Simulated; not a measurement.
# AgAsTe2, LDA with spin-orbit coupling: a self-consistent calculation at fixed positions

Program: an electronic-structure code (development build), plane waves with its own PAW datasets. The cell is a known structure type with other elements put in, at an estimated volume. It was generated, and needn't be a real material.

## Input

Lengths are in Å, energies in eV and positions fractional. Keys for the starting density, mixing and convergence are left out.

```yaml
crystal:
  lattice:
    - [4.08503, 0.0, 0.0]
    - [-2.042515, 3.537741, 0.0]
    - [-2.042515, 1.179243, 7.08698]
  atoms:
    - { symbol: Ag, position: [0.5, 0.5, 0.5] }
    - { symbol: As, position: [0.0, 0.0, 0.0] }
    - { symbol: Te, position: [0.26, 0.74, 0.78] }
    - { symbol: Te, position: [0.74, 0.26, 0.22] }
kpoints:
  mp_grid: { grid: [5, 5, 3], shift: [0.0, 0.0, 0.0] }
magnetization:
  noncollinear: true
  spin_orbit: true
scf:
  occupations: { method: fermi_dirac }
hamiltonian:
  pseudopotentials: { kind: paw_fr }
  xc: lda
basis:
  ecutwfc: 420
```

## Result

- Free energy: -25893.3537 eV per cell, -6473.3384 eV per atom (its zero depends on the PAW datasets)
- Energy extrapolated to zero smearing: -25893.3229 eV per cell
- Valence electrons: 66
- k-points at the start of the run: 24
- Spin: spinor wavefunctions, with every site's spin moment under 0.01 μB

Electrons near each atom are the smooth valence density's integral over a sphere (radii in Å: Ag 1.40, As 1.40, Te 1.40). The spheres may overlap, only waves up to 11 Å⁻¹ are summed, and the values aren't ionic charges.

| Atom | Electrons |
|---|---|
| Ag 1 | 17.90 |
| As 2 | 13.90 |
| Te 3 | 14.10 |
| Te 4 | 14.10 |

Long-wave Fourier components of the smooth valence density, as the integral over the cell of the density times exp(-iG·r), in electrons:

| h k l | d, Å | Re | Im |
|---|---|---|---|
| 0 0 1 | 7.087 | 1.55 | 0.00 |
| 0 0 2 | 3.543 | 5.15 | 0.00 |
| 0 1 0 | 3.490 | -4.30 | 0.00 |
| 1 0 0 | 3.490 | -4.30 | 0.00 |
| 1 -1 -1 | 3.490 | -4.30 | 0.00 |
| 1 0 -1 | 3.357 | 3.90 | 0.00 |
| 0 1 1 | 3.357 | 3.90 | 0.00 |
| 1 -1 0 | 3.357 | 3.90 | 0.00 |
| 0 1 -1 | 2.945 | 40.2 | 0.00 |
| 1 0 1 | 2.945 | 40.2 | 0.00 |
| 1 -1 -2 | 2.945 | 40.2 | 0.00 |
| 0 1 2 | 2.720 | -7.64 | 0.00 |
| 1 0 -2 | 2.720 | -7.64 | 0.00 |
| 1 -1 1 | 2.720 | -7.64 | 0.00 |

This state isn't known to be the ground state.
